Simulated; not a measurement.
# SbBa2O6Nd, r2SCAN: a self-consistent calculation at fixed positions

Program: an electronic-structure code (development build), plane waves with its own PAW datasets. The cell is a slab in vacuum. It was generated, and needn't be a real material.

## Input

Lengths are in Å, energies in eV and positions fractional. Keys for the starting density, mixing and convergence are left out.

```yaml
crystal:
  lattice:
    - [6.000936, 0.0, 0.0]
    - [0.026993, 5.876788, 0.0]
    - [0.0, 0.0, 19.52032581]
  atoms:
    - { symbol: Sb, position: [0.603204, 0.357636, 0.56455645] }
    - { symbol: Ba, position: [0.096204, 0.432691, 0.44319633] }
    - { symbol: Ba, position: [0.591104, 0.905475, 0.43544355] }
    - { symbol: O, position: [0.107411, 0.888239, 0.44244429] }
    - { symbol: O, position: [0.867439, 0.593135, 0.54259539] }
    - { symbol: O, position: [0.602384, 0.376303, 0.44264427] }
    - { symbol: O, position: [0.353776, 0.139129, 0.54400887] }
    - { symbol: O, position: [0.352481, 0.614192, 0.55105746] }
    - { symbol: O, position: [0.860817, 0.148342, 0.54215357] }
    - { symbol: Nd, position: [0.121005, 0.876331, 0.56200637] }
kpoints:
  mp_grid: { grid: [3, 3, 1], shift: [0.5, 0.0, 0.0] }
magnetization:
  spin_polarized: false
scf:
  occupations: { method: gaussian, width: 0.2011 }
  lower_state_search: standard
hamiltonian:
  pseudopotentials: { kind: paw }
  xc: r2scan
efield:
  axis: 3
  dipole_correction: true
  amplitude: 0.252
basis:
  ecutwfc: 500
```

## Result

- Free energy: -29188.6898 eV per cell, -2918.8690 eV per atom (its zero depends on the PAW datasets)
- Energy extrapolated to zero smearing: -29188.6023 eV per cell
- Valence electrons: 85
- k-points at the start of the run: 5
- Spin: not polarised

Electrons near each atom are the smooth valence density's integral over a sphere (radii in Å: Sb 1.40, Ba 1.40, O 0.95, Nd 1.40). The spheres may overlap, only waves up to 11 Å⁻¹ are summed, and the values aren't ionic charges.

| Atom | Electrons |
|---|---|
| Sb 1 | 13.18 |
| Ba 2 | 7.35 |
| Ba 3 | 7.30 |
| O 4 | 5.56 |
| O 5 | 5.63 |
| O 6 | 5.53 |
| O 7 | 5.72 |
| O 8 | 5.68 |
| O 9 | 5.67 |
| Nd 10 | 11.76 |

Long-wave Fourier components of the smooth valence density, as its integral over the cell times exp(-iG·r), in electrons:

| h k l | d, Å | Re | Im |
|---|---|---|---|
| 0 0 1 | 19.520 | -78.5 | 6.23 |
| 0 0 2 | 9.760 | 60.7 | -11.7 |
| 0 0 3 | 6.507 | -36.2 | 15.7 |
| 1 0 0 | 6.001 | -1.64 | -0.80 |
| 0 1 0 | 5.877 | -2.50 | -3.51 |
| 1 0 1 | 5.736 | 1.48 | 0.06 |
| 1 0 -1 | 5.736 | 0.99 | 1.49 |
| 0 1 1 | 5.627 | 4.11 | 2.23 |
| 0 1 -1 | 5.627 | 0.57 | 4.45 |
| 1 0 2 | 5.112 | -0.57 | 0.58 |
| 1 0 -2 | 5.112 | 0.22 | -1.97 |
| 0 1 2 | 5.035 | -5.04 | -0.95 |
| 0 1 -2 | 5.035 | 1.22 | -4.79 |
| 0 0 4 | 4.880 | 10.8 | -17.8 |

This state isn't known to be the ground state.
